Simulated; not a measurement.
# Cl6Cs2LiDy, PBE: a self-consistent calculation at fixed positions

Program: an electronic-structure code (development build), plane waves with its own PAW datasets. The cell is a known structure type with other elements put in, at an estimated volume. It was generated, and needn't be a real material.

## Input

Lengths are in Å, energies in eV and positions fractional. Keys for the starting density, mixing and convergence are left out.

```yaml
crystal:
  lattice:
    - [0.0, 5.33463143, 5.33463143]
    - [5.33463143, 0.0, 5.33463143]
    - [5.33463143, 5.33463143, 0.0]
  atoms:
    - { symbol: Cl, position: [0.75, 0.25, 0.25] }
    - { symbol: Cl, position: [0.25, 0.75, 0.25] }
    - { symbol: Cl, position: [0.25, 0.75, 0.75] }
    - { symbol: Cl, position: [0.75, 0.25, 0.75] }
    - { symbol: Cl, position: [0.25, 0.25, 0.75] }
    - { symbol: Cl, position: [0.75, 0.75, 0.25] }
    - { symbol: Cs, position: [0.25, 0.25, 0.25] }
    - { symbol: Cs, position: [0.75, 0.75, 0.75] }
    - { symbol: Li, position: [0.5, 0.5, 0.5] }
    - { symbol: Dy, position: [0.0, 0.0, 0.0] }
kpoints:
  mp_grid: { grid: [3, 3, 3], shift: [0.0, 0.0, 0.0] }
magnetization:
  spin_polarized: true
scf:
  occupations: { method: fermi_dirac }
hamiltonian:
  pseudopotentials: { kind: paw }
  xc: pbe
basis:
  ecutwfc: 420
```

## Result

- Free energy: -28649.6437 eV per cell, -2864.9644 eV per atom (its zero depends on the PAW datasets)
- Energy extrapolated to zero smearing: -28649.5477 eV per cell
- Valence electrons: 83
- k-points at the start of the run: 4
- Spin: collinear
- Total spin moment of the cell: about 5.0 μB

Electrons near each atom are the smooth valence density's integral over a sphere (radii in Å: Cl 1.28, Cs 1.40, Li 1.40, Dy 1.40). The spheres may overlap, only waves up to 11 Å⁻¹ are summed, and the values aren't ionic charges. The spin moments are the program's own, from other spheres that don't overlap.

| Atom | Electrons | Spin moment, μB |
|---|---|---|
| Cl 1 | 6.23 | 0.01 |
| Cl 2 | 6.23 | 0.01 |
| Cl 3 | 6.23 | 0.01 |
| Cl 4 | 6.23 | 0.01 |
| Cl 5 | 6.23 | 0.01 |
| Cl 6 | 6.23 | 0.01 |
| Cs 7 | 6.68 | 0.00 |
| Cs 8 | 6.68 | 0.00 |
| Li 9 | 2.44 | 0.00 |
| Dy 10 | 17.69 | 4.85 |

Long-wave Fourier components of the smooth valence density, as its integral over the cell times exp(-iG·r), in electrons:

| h k l | d, Å | Re | Im |
|---|---|---|---|
| 0 0 1 | 6.160 | 14.8 | 0.00 |
| 0 1 0 | 6.160 | 14.8 | 0.00 |
| 1 0 0 | 6.160 | 14.8 | 0.00 |
| 1 1 1 | 6.160 | 14.8 | 0.00 |
| 0 1 1 | 5.335 | 18.1 | 0.00 |
| 1 0 1 | 5.335 | 18.1 | 0.00 |
| 1 1 0 | 5.335 | 18.1 | 0.00 |
| 0 1 -1 | 3.772 | 15.7 | 0.00 |
| 1 0 -1 | 3.772 | 15.7 | 0.00 |
| 1 1 2 | 3.772 | 15.7 | 0.00 |
| 1 2 1 | 3.772 | 15.7 | 0.00 |
| 1 -1 0 | 3.772 | 15.7 | 0.00 |
| 2 1 1 | 3.772 | 15.7 | 0.00 |
| 0 1 2 | 3.217 | 11.2 | 0.00 |

This state isn't known to be the ground state. An open f shell has many self-consistent states, and a run often ends in a higher one.
